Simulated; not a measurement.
# Ag2YIn, PBE: a self-consistent calculation at fixed positions

Program: an electronic-structure code (development build), plane waves with its own PAW datasets. The cell is a crystal's, with a point defect. It was generated, and needn't be a real material.

## Input

Lengths are in Å, energies in eV and positions fractional. Keys for the starting density, mixing and convergence are left out.

```yaml
crystal:
  lattice:
    - [0.083404, 3.547175, 3.39479]
    - [3.354007, 0.091316, 3.386878]
    - [3.43931, 3.624565, 0.006014]
  atoms:
    - { symbol: Ag, position: [0.269094, 0.268984, 0.304264] }
    - { symbol: Ag, position: [0.839807, 0.622739, 0.770224] }
    - { symbol: "Y", position: [0.026545, 0.968517, 0.024533] }
    - { symbol: In, position: [0.417326, 0.557038, 0.617529] }
kpoints:
  mp_grid: { grid: [5, 5, 5], shift: [0.5, 0.5, 0.5] }
magnetization:
  spin_polarized: false
scf:
  occupations: { method: fermi_dirac }
  lower_state_search: "off"
hamiltonian:
  pseudopotentials: { kind: paw }
  xc: pbe
basis:
  ecutwfc: 420
```

## Result

- Free energy: -24627.0852 eV per cell, -6156.7713 eV per atom (its zero depends on the PAW datasets)
- Energy extrapolated to zero smearing: -24627.0644 eV per cell
- Valence electrons: 62
- k-points at the start of the run: 63
- Spin: not polarised

Electrons near each atom are the smooth valence density's integral over a sphere (radii in Å: Ag 1.40, Y 1.40, In 1.40). The spheres may overlap, only waves up to 11 Å⁻¹ are summed, and the values aren't ionic charges.

| Atom | Electrons |
|---|---|
| Ag 1 | 18.26 |
| Ag 2 | 18.39 |
| Y 3 | 9.09 |
| In 4 | 11.76 |

Long-wave Fourier components of the smooth valence density, as the integral over the cell of the density times exp(-iG·r), in electrons:

| h k l | d, Å | Re | Im |
|---|---|---|---|
| 1 1 1 | 4.022 | 8.88 | 1.94 |
| 0 0 1 | 4.013 | -3.16 | 5.97 |
| 1 0 0 | 3.896 | 4.83 | -7.91 |
| 0 1 0 | 3.884 | -14.3 | 0.18 |
| 1 0 1 | 3.537 | -9.00 | 11.4 |
| 1 1 0 | 3.388 | -12.4 | 1.58 |
| 0 1 1 | 3.352 | -13.2 | -9.52 |
| 1 1 2 | 2.495 | 22.8 | -15.9 |
| 2 1 1 | 2.451 | 27.6 | -13.0 |
| 0 1 -1 | 2.442 | 25.9 | 14.4 |
| 1 0 -1 | 2.384 | 24.9 | 3.46 |
| 1 2 1 | 2.382 | 21.4 | -2.99 |
| 1 -1 0 | 2.376 | 19.6 | -6.81 |
| 2 1 2 | 2.146 | -3.43 | 5.27 |

This state isn't known to be the ground state.
